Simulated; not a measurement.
# O6Cr2, a composed functional +U: a self-consistent calculation at fixed positions

Program: an electronic-structure code (development build), plane waves with its own PAW datasets. The cell is strained, with displaced atoms. It was generated, and needn't be a real material.

## Input

Lengths are in Å, energies in eV and positions fractional. Keys for the starting density, mixing and convergence are left out.

```yaml
crystal:
  lattice:
    - [2.44232083, 4.37397536, 0.00273819]
    - [2.4643165, -4.38628543, 0.00460034]
    - [-0.00880041, 0.00124977, -5.89382028]
  atoms:
    - { symbol: O, position: [0.14428032, 0.45775718, 0.75180398] }
    - { symbol: O, position: [0.45658386, 0.14092871, 0.24635239] }
    - { symbol: Cr, position: [0.89961679, 0.10145887, 0.75019987], spin: 3.0 }
    - { symbol: Cr, position: [0.10021487, 0.89714019, 0.25000217], spin: 3.0 }
    - { symbol: O, position: [0.88294312, 0.88555045, 0.00014883] }
    - { symbol: O, position: [0.88115409, 0.88236018, 0.50118211] }
    - { symbol: O, position: [0.6615155, 0.20704451, 0.75335578] }
    - { symbol: O, position: [0.20547645, 0.65367801, 0.252392] }
kpoints:
  mp_grid: { grid: [4, 4, 3], shift: [0.5, 0.5, 0.5] }
magnetization:
  spin_polarized: true
scf:
  occupations: { method: cold, width: 0.0137 }
hamiltonian:
  pseudopotentials: { kind: paw }
  xc: { exchange: r2scan, correlation: pbe }
  hubbard:
    projectors: all-electron-ortho-atomic
    sites: [{ species: Cr, l: d, u_eff: 1.57 }]
basis:
  ecutwfc: 500
```

## Result

- Free energy: -10166.8581 eV per cell, -1270.8573 eV per atom (its zero depends on the PAW datasets)
- Energy extrapolated to zero smearing: -10166.8581 eV per cell
- Valence electrons: 64
- k-points at the start of the run: 24
- Spin: collinear, with every site's spin moment under 0.01 μB

Electrons near each atom are the smooth valence density's integral over a sphere (radii in Å: O 0.95, Cr 1.40). The spheres may overlap, only waves up to 11 Å⁻¹ are summed, and the values aren't ionic charges.

| Atom | Electrons |
|---|---|
| O 1 | 5.73 |
| O 2 | 5.73 |
| Cr 3 | 16.53 |
| Cr 4 | 16.37 |
| O 5 | 5.72 |
| O 6 | 5.72 |
| O 7 | 5.76 |
| O 8 | 5.71 |

Long-wave Fourier components of the smooth valence density, as the integral over the cell of the density times exp(-iG·r), in electrons:

| h k l | d, Å | Re | Im |
|---|---|---|---|
| 0 0 1 | 5.894 | 0.24 | 0.04 |
| 1 -1 0 | 4.380 | 2.88 | 0.34 |
| 0 1 0 | 4.290 | 21.9 | 0.95 |
| 1 0 0 | 4.272 | 22.1 | 1.01 |
| 1 -1 1 | 3.516 | -25.1 | 0.07 |
| 1 -1 -1 | 3.515 | 24.9 | -0.16 |
| 0 1 -1 | 3.473 | -17.8 | 3.28 |
| 0 1 1 | 3.464 | 18.1 | -3.95 |
| 1 0 -1 | 3.463 | 17.8 | -3.72 |
| 1 0 1 | 3.455 | -18.0 | 3.81 |
| 0 0 2 | 2.947 | -26.6 | 0.16 |
| 1 -2 0 | 2.515 | 5.66 | -13.8 |
| 2 -1 0 | 2.504 | 5.66 | 13.7 |
| 1 1 0 | 2.453 | 15.4 | 17.7 |

This state isn't known to be the ground state.
